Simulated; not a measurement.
# Ti2Sm2Ge2, r2SCAN +U: a self-consistent calculation at fixed positions

Program: an electronic-structure code (development build), plane waves with its own PAW datasets. The cell matches entry 1521591 of the Crystallography Open Database, at 0.961 times its volume per atom.

## Input

Lengths are in Å, energies in eV and positions fractional. Keys for the starting density, mixing and convergence are left out.

```yaml
crystal:
  lattice:
    - [4.02128348, 0.0, 0.0]
    - [0.0, 4.02128348, 0.0]
    - [0.0, 0.0, 7.64685292]
  atoms:
    - { symbol: Ti, position: [0.75, 0.25, 0.0], spin: 1.0 }
    - { symbol: Ti, position: [0.25, 0.75, 0.0], spin: 1.0 }
    - { symbol: Sm, position: [0.25, 0.25, 0.657], spin: 5.0 }
    - { symbol: Sm, position: [0.75, 0.75, 0.343], spin: 5.0 }
    - { symbol: Ge, position: [0.25, 0.25, 0.299], spin: 0.0 }
    - { symbol: Ge, position: [0.75, 0.75, 0.701], spin: 0.0 }
kpoints:
  mp_grid: { grid: [5, 5, 3], shift: [0.0, 0.0, 0.0] }
magnetization:
  spin_polarized: true
scf:
  occupations: { method: methfessel_paxton, width: 0.0287 }
  lower_state_search: full
hamiltonian:
  pseudopotentials: { kind: paw }
  xc: r2scan
  hubbard:
    projectors: all-electron-ortho-atomic
    sites:
      - { species: Sm, l: f, u_eff: 4.39 }
      - { species: Ti, l: d, u_eff: 5.13 }
basis:
  ecutwfc: 500
```

## Result

- Free energy: -30124.8974 eV per cell, -5020.8162 eV per atom (its zero depends on the PAW datasets)
- Energy extrapolated to zero smearing: -30124.8974 eV per cell
- Valence electrons: 84
- k-points at the start of the run: 38 (the crystal's symmetry wasn't imposed)
- Spin: collinear
- Total spin moment of the cell: about 12.1 μB

Electrons near each atom are the smooth valence density's integral over a sphere (radii in Å: Ti 1.40, Sm 1.40, Ge 1.40). The spheres may overlap, only waves up to 11 Å⁻¹ are summed, and the values aren't ionic charges. The spin moments are the program's own, from other spheres that don't overlap.

| Atom | Electrons | Spin moment, μB |
|---|---|---|
| Ti 1 | 10.71 | -1.40 |
| Ti 2 | 10.82 | 1.91 |
| Sm 3 | 13.76 | 5.18 |
| Sm 4 | 13.76 | 5.18 |
| Ge 5 | 13.28 | -0.10 |
| Ge 6 | 13.28 | -0.10 |

Long-wave Fourier components of the smooth valence density, as its integral over the cell times exp(-iG·r), in electrons:

| h k l | d, Å | Re | Im |
|---|---|---|---|
| 0 0 1 | 7.647 | -1.90 | 0.00 |
| 0 1 0 | 4.021 | 0.00 | 0.10 |
| 1 0 0 | 4.021 | 0.00 | -0.10 |
| 0 0 2 | 3.823 | -9.23 | 0.00 |
| 0 1 1 | 3.559 | -3.72 | 0.07 |
| 0 1 -1 | 3.559 | 3.71 | 0.07 |
| 1 0 1 | 3.559 | -3.71 | -0.07 |
| 1 0 -1 | 3.559 | 3.72 | -0.07 |
| 1 1 0 | 2.844 | -21.1 | 0.00 |
| 1 -1 0 | 2.844 | 21.1 | 0.00 |
| 0 1 2 | 2.771 | -3.81 | 0.08 |
| 0 1 -2 | 2.771 | 3.81 | 0.08 |
| 1 0 2 | 2.771 | -3.81 | -0.08 |
| 1 0 -2 | 2.771 | 3.81 | -0.08 |

This state isn't known to be the ground state. An open f shell has many self-consistent states, and a run often ends in a higher one.
